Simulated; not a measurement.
# IAu, r2SCAN: a self-consistent calculation at fixed positions

Program: an electronic-structure code (development build), plane waves with its own PAW datasets. The cell is a known structure type with other elements put in, at an estimated volume. It was generated, and needn't be a real material.

## Input

Lengths are in Å, energies in eV and positions fractional. Keys for the starting density, mixing and convergence are left out.

```yaml
crystal:
  lattice:
    - [0.0, 3.195482, 3.195482]
    - [3.195482, 0.0, 3.195482]
    - [3.195482, 3.195482, 0.0]
  atoms:
    - { symbol: I, position: [0.25, 0.25, 0.25] }
    - { symbol: Au, position: [0.0, 0.0, 0.0] }
kpoints:
  mp_grid: { grid: [5, 5, 5], shift: [0.0, 0.0, 0.0] }
magnetization:
  spin_polarized: false
scf:
  occupations: { method: fermi_dirac }
  lower_state_search: "off"
hamiltonian:
  pseudopotentials: { kind: paw }
  xc: r2scan
basis:
  ecutwfc: 500
```

## Result

- Free energy: -20691.3192 eV per cell, -10345.6596 eV per atom (its zero depends on the PAW datasets)
- Energy extrapolated to zero smearing: -20691.3168 eV per cell
- Valence electrons: 36
- k-points at the start of the run: 10
- Spin: not polarised

Electrons near each atom are the smooth valence density's integral over a sphere (radii in Å: I 1.40, Au 1.40). The spheres may overlap, only waves up to 11 Å⁻¹ are summed, and the values aren't ionic charges.

| Atom | Electrons |
|---|---|
| I 1 | 15.11 |
| Au 2 | 17.82 |

Long-wave Fourier components of the smooth valence density, as the integral over the cell of the density times exp(-iG·r), in electrons:

| h k l | d, Å | Re | Im |
|---|---|---|---|
| 0 0 1 | 3.690 | 13.7 | -11.7 |
| 0 1 0 | 3.690 | 13.7 | -11.7 |
| 1 0 0 | 3.690 | 13.7 | -11.7 |
| 1 1 1 | 3.690 | 13.7 | 11.7 |
| 0 1 1 | 3.196 | 1.77 | 0.00 |
| 1 0 1 | 3.196 | 1.77 | 0.00 |
| 1 1 0 | 3.196 | 1.77 | 0.00 |
| 0 1 -1 | 2.260 | 16.1 | 0.00 |
| 1 0 -1 | 2.260 | 16.1 | 0.00 |
| 1 1 2 | 2.260 | 16.1 | 0.00 |
| 1 -1 0 | 2.260 | 16.1 | 0.00 |
| 1 2 1 | 2.260 | 16.1 | 0.00 |
| 2 1 1 | 2.260 | 16.1 | 0.00 |
| 0 1 2 | 1.927 | 6.65 | 6.15 |

This state isn't known to be the ground state.
